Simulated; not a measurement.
# Mg2TlLi, a composed functional: a self-consistent calculation at fixed positions

Program: an electronic-structure code (development build), plane waves with its own PAW datasets. The cell is strained, with displaced atoms. It was generated, and needn't be a real material.

## Input

Lengths are in Å, energies in eV and positions fractional. Keys for the starting density, mixing and convergence are left out.

```yaml
crystal:
  lattice:
    - [-0.013184, 3.471477, 3.302856]
    - [3.503886, -0.000772, 3.290445]
    - [3.452018, 3.407198, 0.051095]
  atoms:
    - { symbol: Mg, position: [0.303168, 0.283329, 0.222589] }
    - { symbol: Mg, position: [0.704757, 0.766332, 0.726067] }
    - { symbol: Tl, position: [0.036408, 0.99326, 0.946041] }
    - { symbol: Li, position: [0.439995, 0.533998, 0.493591] }
kpoints:
  mp_grid: { grid: [5, 5, 5], shift: [0.0, 0.5, 0.5] }
magnetization:
  spin_polarized: false
scf:
  occupations: { method: cold, width: 0.1532 }
  lower_state_search: "off"
hamiltonian:
  pseudopotentials: { kind: paw }
  xc: { exchange: { slater: 0.73, b88: 0.27 }, correlation: pbesol }
basis:
  ecutwfc: 420
```

## Result

- Free energy: -15188.5636 eV per cell, -3797.1409 eV per atom (its zero depends on the PAW datasets)
- Energy extrapolated to zero smearing: -15188.5637 eV per cell
- Valence electrons: 36
- k-points at the start of the run: 63
- Spin: not polarised

Electrons near each atom are the smooth valence density's integral over a sphere (radii in Å: Mg 1.40, Tl 1.40, Li 1.40). The spheres may overlap, only waves up to 11 Å⁻¹ are summed, and the values aren't ionic charges.

| Atom | Electrons |
|---|---|
| Mg 1 | 9.00 |
| Mg 2 | 8.99 |
| Tl 3 | 11.52 |
| Li 4 | 2.68 |

Long-wave Fourier components of the smooth valence density, as its integral over the cell times exp(-iG·r), in electrons:

| h k l | d, Å | Re | Im |
|---|---|---|---|
| 1 0 0 | 3.953 | 1.83 | -2.71 |
| 1 1 1 | 3.936 | 12.1 | 0.80 |
| 0 1 0 | 3.933 | 5.93 | 0.96 |
| 0 0 1 | 3.856 | 6.30 | 2.85 |
| 0 1 1 | 3.484 | -5.67 | 2.56 |
| 1 0 1 | 3.439 | -4.49 | -0.26 |
| 1 1 0 | 3.271 | -4.17 | 1.39 |
| 1 -1 0 | 2.471 | 18.8 | 1.14 |
| 1 1 2 | 2.425 | 18.0 | 4.52 |
| 1 2 1 | 2.398 | 18.1 | -1.08 |
| 2 1 1 | 2.393 | 16.3 | 0.04 |
| 1 0 -1 | 2.371 | 17.4 | -4.33 |
| 0 1 -1 | 2.348 | 18.1 | -5.73 |
| 0 2 1 | 2.100 | 3.40 | 2.08 |

This state isn't known to be the ground state.
